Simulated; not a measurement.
# Cl6K2Ti, r2SCAN +U: a self-consistent calculation at fixed positions

Program: an electronic-structure code (development build), plane waves with its own PAW datasets. The cell matches entry 1534275 of the Crystallography Open Database, at 1.004 times its volume per atom.

## Input

Lengths are in Å, energies in eV and positions fractional. Keys for the starting density, mixing and convergence are left out.

```yaml
crystal:
  lattice:
    - [0.0, 4.903086, 4.903086]
    - [4.903086, 0.0, 4.903086]
    - [4.903086, 4.903086, 0.0]
  atoms:
    - { symbol: Cl, position: [0.76, 0.24, 0.24] }
    - { symbol: Cl, position: [0.24, 0.76, 0.24] }
    - { symbol: Cl, position: [0.24, 0.76, 0.76] }
    - { symbol: Cl, position: [0.76, 0.24, 0.76] }
    - { symbol: Cl, position: [0.24, 0.24, 0.76] }
    - { symbol: Cl, position: [0.76, 0.76, 0.24] }
    - { symbol: K, position: [0.25, 0.25, 0.25] }
    - { symbol: K, position: [0.75, 0.75, 0.75] }
    - { symbol: Ti, position: [0.0, 0.0, 0.0], spin: 5.0 }
kpoints:
  mp_grid: { grid: [3, 3, 3], shift: [0.0, 0.0, 0.0] }
magnetization:
  spin_polarized: true
scf:
  occupations: { method: fermi_dirac, width: 0.0142 }
  lower_state_search: "off"
hamiltonian:
  pseudopotentials: { kind: paw }
  xc: r2scan
  hubbard:
    projectors: all-electron-ortho-atomic
    sites: [{ species: Ti, l: d, u_eff: 3.34 }]
    double_counting: amf
total_charge: 2
basis:
  ecutwfc: 500
```

## Result

- Free energy: -12112.6117 eV per cell, -1345.8457 eV per atom (its zero depends on the PAW datasets)
- Valence electrons: 70
- Spin: collinear
- Total spin moment of the cell: about -2.0 μB

Electrons near each atom are the smooth valence density's integral over a sphere (radii in Å: Cl 1.28, K 1.40, Ti 1.40). The spheres may overlap, only waves up to 11 Å⁻¹ are summed, and the values aren't ionic charges. The spin moments are the program's own, from other spheres that don't overlap.

| Atom | Electrons | Spin moment, μB |
|---|---|---|
| Cl 1 | 6.05 | -0.28 |
| Cl 2 | 6.05 | -0.28 |
| Cl 3 | 6.05 | -0.28 |
| Cl 4 | 6.05 | -0.28 |
| Cl 5 | 6.05 | -0.28 |
| Cl 6 | 6.05 | -0.28 |
| K 7 | 7.77 | 0.00 |
| K 8 | 7.77 | 0.00 |
| Ti 9 | 10.91 | 0.08 |

Eigenvalues of the Hubbard occupation matrices (spin up; spin down):

- Ti 9 3d: 0.16 0.16 0.16 0.37 0.37; 0.13 0.13 0.13 0.35 0.35

Long-wave Fourier components of the smooth valence density, as its integral over the cell times exp(-iG·r), in electrons:

| h k l | d, Å | Re | Im |
|---|---|---|---|
| 0 0 1 | 5.662 | 12.1 | 0.00 |
| 0 1 0 | 5.662 | 12.1 | 0.00 |
| 1 0 0 | 5.662 | 12.1 | 0.00 |
| 1 1 1 | 5.662 | 12.1 | 0.00 |
| 0 1 1 | 4.903 | 6.43 | 0.00 |
| 1 0 1 | 4.903 | 6.43 | 0.00 |
| 1 1 0 | 4.903 | 6.43 | 0.00 |
| 1 2 1 | 3.467 | 11.1 | 0.00 |
| 2 1 1 | 3.467 | 11.1 | 0.00 |
| 0 1 -1 | 3.467 | 11.1 | 0.00 |
| 1 0 -1 | 3.467 | 11.1 | 0.00 |
| 1 1 2 | 3.467 | 11.1 | 0.00 |
| 1 -1 0 | 3.467 | 11.1 | 0.00 |
| 1 2 2 | 2.957 | 6.55 | 0.00 |

This state isn't known to be the ground state.
